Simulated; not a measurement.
# Sm2Cd2, PBE +U: a self-consistent calculation at fixed positions

Program: an electronic-structure code (development build), plane waves with its own PAW datasets. The cell matches entry 1524195 of the Crystallography Open Database, at 0.987 times its volume per atom.

## Input

Lengths are in Å, energies in eV and positions fractional. Keys for the starting density, mixing and convergence are left out.

```yaml
crystal:
  lattice:
    - [3.78353931, 3.78353931, 0.0]
    - [3.78353931, -3.78353931, 0.0]
    - [0.0, 0.0, 3.78353931]
  atoms:
    - { symbol: Sm, position: [0.0, 0.5, 0.5], spin: 5.0 }
    - { symbol: Sm, position: [0.5, 0.0, 0.5], spin: -5.0 }
    - { symbol: Cd, position: [0.0, 0.0, 0.0] }
    - { symbol: Cd, position: [0.5, 0.5, 0.0] }
kpoints:
  mp_grid: { grid: [4, 4, 5], shift: [0.5, 0.5, 0.5] }
magnetization:
  spin_polarized: true
scf:
  occupations: { method: fermi_dirac, width: 0.0487 }
hamiltonian:
  pseudopotentials: { kind: paw }
  xc: pbe
  hubbard:
    projectors: all-electron-ortho-atomic
    sites: [{ species: Sm, l: f, u_eff: 4.66 }]
basis:
  ecutwfc: 420
```

## Result

- Free energy: -32998.1365 eV per cell, -8249.5341 eV per atom (its zero depends on the PAW datasets)
- Energy extrapolated to zero smearing: -32998.1243 eV per cell
- Valence electrons: 72
- k-points at the start of the run: 40 (the crystal's symmetry wasn't imposed)
- Spin: collinear
- Total spin moment of the cell: about 0.0 μB

Electrons near each atom are the smooth valence density's integral over a sphere (radii in Å: Sm 1.40, Cd 1.40). The spheres may overlap, only waves up to 11 Å⁻¹ are summed, and the values aren't ionic charges. The spin moments are the program's own, from other spheres that don't overlap.

| Atom | Electrons | Spin moment, μB |
|---|---|---|
| Sm 1 | 13.85 | 5.95 |
| Sm 2 | 13.85 | -5.95 |
| Cd 3 | 18.82 | 0.00 |
| Cd 4 | 18.82 | 0.00 |

Long-wave Fourier components of the smooth valence density, as its integral over the cell times exp(-iG·r), in electrons:

| h k l | d, Å | Re | Im |
|---|---|---|---|
| 1 1 0 | 3.784 | 9.55 | 0.00 |
| 0 0 1 | 3.784 | 9.55 | 0.00 |
| 1 -1 0 | 3.784 | 9.55 | 0.00 |
| 1 1 1 | 2.675 | 40.4 | 0.00 |
| 1 1 -1 | 2.675 | 40.4 | 0.00 |
| 2 0 0 | 2.675 | 40.4 | 0.00 |
| 0 2 0 | 2.675 | 40.4 | 0.00 |
| 1 -1 1 | 2.675 | 40.4 | 0.00 |
| 1 -1 -1 | 2.675 | 40.4 | 0.00 |
| 2 0 1 | 2.184 | 8.03 | 0.00 |
| 2 0 -1 | 2.184 | 8.03 | 0.00 |
| 0 2 1 | 2.184 | 8.03 | 0.00 |
| 0 2 -1 | 2.184 | 8.03 | 0.00 |
| 2 2 0 | 1.892 | 26.6 | 0.00 |

This state isn't known to be the ground state. An open f shell has many self-consistent states, and a run often ends in a higher one.
